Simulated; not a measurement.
# Ni2O4H4, a composed functional +U: a self-consistent calculation at fixed positions

Program: an electronic-structure code (development build), plane waves with its own PAW datasets. The cell is a slab in vacuum. It was generated, and needn't be a real material.

## Input

Lengths are in Å, energies in eV and positions fractional. Keys for the starting density, mixing and convergence are left out.

```yaml
crystal:
  lattice:
    - [4.489116, 0.0, 0.0]
    - [-0.057725, -3.156355, 0.0]
    - [0.0, 0.0, 21.79587136]
  atoms:
    - { symbol: Ni, position: [0.000115, 0.811529, 0.43240811] }
    - { symbol: Ni, position: [0.991459, 0.271169, 0.55648799] }
    - { symbol: O, position: [0.230586, 0.275467, 0.47482481] }
    - { symbol: O, position: [0.241834, 0.774569, 0.61001789] }
    - { symbol: O, position: [0.773871, 0.205724, 0.39540981] }
    - { symbol: O, position: [0.800714, 0.746773, 0.52033432] }
    - { symbol: H, position: [0.44344, 0.23637, 0.47369143] }
    - { symbol: H, position: [0.464956, 0.779126, 0.59765751] }
    - { symbol: H, position: [0.522984, 0.229651, 0.38998212] }
    - { symbol: H, position: [0.565162, 0.785629, 0.52226277] }
kpoints:
  mp_grid: { grid: [4, 6, 1], shift: [0.0, 0.0, 0.0] }
magnetization:
  spin_polarized: false
scf:
  occupations: { method: fermi_dirac }
  lower_state_search: "off"
hamiltonian:
  pseudopotentials: { kind: paw }
  xc:
    exchange: { pbe: { weight: 1.0, kappa: 0.782, mu: 0.1324 } }
    correlation: lda
  hubbard:
    projectors: atomic
    sites: [{ species: Ni, l: d, u: 6.74, j: 0.66 }]
efield:
  axis: 3
  dipole_correction: true
basis:
  ecutwfc: 420
```

## Result

- Free energy: -13995.7197 eV per cell, -1399.5720 eV per atom (its zero depends on the PAW datasets)
- Energy extrapolated to zero smearing: -13995.7044 eV per cell
- Valence electrons: 64
- k-points at the start of the run: 14
- Spin: not polarised

Electrons near each atom are the smooth valence density's integral over a sphere (radii in Å: Ni 1.38, O 0.95, H 0.66). The spheres may overlap, only waves up to 11 Å⁻¹ are summed, and the values aren't ionic charges.

| Atom | Electrons |
|---|---|
| Ni 1 | 17.78 |
| Ni 2 | 17.61 |
| O 3 | 5.84 |
| O 4 | 5.61 |
| O 5 | 5.67 |
| O 6 | 5.78 |
| H 7 | 1.06 |
| H 8 | 0.90 |
| H 9 | 0.71 |
| H 10 | 0.84 |

Eigenvalues of the Hubbard occupation matrices (for one spin):

- Ni 1 3d: 0.41 0.98 0.99 1.00 1.00
- Ni 2 3d: 0.42 0.97 0.99 1.00 1.00

Long-wave Fourier components of the smooth valence density, as its integral over the cell times exp(-iG·r), in electrons:

| h k l | d, Å | Re | Im |
|---|---|---|---|
| 0 0 1 | 21.796 | -57.7 | -1.23 |
| 0 0 2 | 10.898 | 40.9 | 2.06 |
| 0 0 3 | 7.265 | -19.4 | -2.12 |
| 0 0 4 | 5.449 | -0.38 | 1.20 |
| 1 0 0 | 4.488 | 31.9 | 0.51 |
| 1 0 1 | 4.396 | -24.5 | -1.78 |
| 1 0 -1 | 4.396 | -34.5 | 0.57 |
| 0 0 5 | 4.359 | 13.8 | 0.66 |
| 1 0 2 | 4.150 | 15.6 | 2.56 |
| 1 0 -2 | 4.150 | 29.4 | -0.97 |
| 1 0 3 | 3.818 | -8.23 | -2.25 |
| 1 0 -3 | 3.818 | -16.8 | 0.54 |
| 0 0 6 | 3.633 | -19.5 | -3.13 |
| 1 0 4 | 3.464 | 3.25 | 0.60 |

This state isn't known to be the ground state.
